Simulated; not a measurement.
# Na4Li2F10, a composed functional: a self-consistent calculation at fixed positions

Program: an electronic-structure code (development build), plane waves with its own PAW datasets. The cell is a known structure type with other elements put in, at an estimated volume, with no exact symmetry. It was generated, and needn't be a real material.

## Input

Lengths are in Å, energies in eV and positions fractional. Keys for the starting density, mixing and convergence are left out.

```yaml
crystal:
  lattice:
    - [6.155187, 0.0, 0.0]
    - [0.025279, 5.493496, 0.0]
    - [-0.071447, -0.025312, 6.708529]
  atoms:
    - { symbol: Na, position: [0.49545, 0.00225, 0.18151] }
    - { symbol: Na, position: [0.02583, 0.48207, 0.4611] }
    - { symbol: Na, position: [0.56436, 0.03491, 0.69607] }
    - { symbol: Na, position: [0.9121, 0.53198, 0.92556] }
    - { symbol: Li, position: [0.3583, 0.57751, 0.90071] }
    - { symbol: Li, position: [0.10081, 0.05054, 0.81772] }
    - { symbol: F, position: [0.5152, 0.49078, 0.44723] }
    - { symbol: F, position: [0.00263, 0.97837, 0.16534] }
    - { symbol: F, position: [0.15118, 0.72784, 0.71837] }
    - { symbol: F, position: [0.87746, 0.23911, 0.6975] }
    - { symbol: F, position: [0.69406, 0.76303, 0.44098] }
    - { symbol: F, position: [0.33234, 0.20189, 0.44857] }
    - { symbol: F, position: [0.17832, 0.67985, 0.16638] }
    - { symbol: F, position: [0.82849, 0.25392, 0.18515] }
    - { symbol: F, position: [0.34582, 0.22999, 0.92446] }
    - { symbol: F, position: [0.61765, 0.75596, 0.93765] }
kpoints:
  mp_grid: { grid: [3, 4, 3], shift: [0.0, 0.0, 0.5] }
magnetization:
  spin_polarized: false
scf:
  occupations: { method: cold, width: 0.0443 }
  lower_state_search: "off"
hamiltonian:
  pseudopotentials: { kind: paw }
  xc:
    exchange: { pbe: { weight: 1.0, kappa: 0.783, mu: 0.1137 } }
    correlation: { pbe: { weight: 1.0, beta: 0.032 } }
basis:
  ecutwfc: 420
```

## Result

- Free energy: -14322.6799 eV per cell, -895.1675 eV per atom (its zero depends on the PAW datasets)
- Energy extrapolated to zero smearing: -14322.6799 eV per cell
- Valence electrons: 112
- k-points at the start of the run: 19
- Spin: not polarised

Electrons near each atom are the smooth valence density's integral over a sphere (radii in Å: Na 1.40, Li 1.40, F 0.96). The spheres may overlap, only waves up to 11 Å⁻¹ are summed, and the values aren't ionic charges.

| Atom | Electrons |
|---|---|
| Na 1 | 8.31 |
| Na 2 | 8.27 |
| Na 3 | 8.38 |
| Na 4 | 8.41 |
| Li 5 | 3.44 |
| Li 6 | 3.37 |
| F 7 | 6.36 |
| F 8 | 6.37 |
| F 9 | 6.69 |
| F 10 | 6.69 |
| F 11 | 6.47 |
| F 12 | 6.50 |
| F 13 | 6.51 |
| F 14 | 6.47 |
| F 15 | 6.69 |
| F 16 | 6.69 |

Long-wave Fourier components of the smooth valence density, as its integral over the cell times exp(-iG·r), in electrons:

| h k l | d, Å | Re | Im |
|---|---|---|---|
| 0 0 1 | 6.708 | 2.44 | 0.30 |
| 1 0 0 | 6.155 | 0.22 | 1.55 |
| 0 1 0 | 5.494 | 0.27 | -0.62 |
| 1 0 -1 | 4.559 | 4.40 | -1.13 |
| 1 0 1 | 4.511 | 3.18 | -0.79 |
| 0 1 -1 | 4.258 | 5.81 | 7.52 |
| 0 1 1 | 4.242 | 7.83 | 3.05 |
| 1 1 0 | 4.108 | -16.0 | 1.58 |
| 1 -1 0 | 4.089 | -15.6 | 0.92 |
| 1 1 -1 | 3.519 | 2.81 | 1.34 |
| 1 -1 -1 | 3.498 | -3.66 | 1.84 |
| 1 1 1 | 3.488 | 2.75 | -7.41 |
| 1 -1 1 | 3.485 | -3.92 | -6.80 |
| 0 0 2 | 3.354 | 0.86 | 2.32 |

This state isn't known to be the ground state.
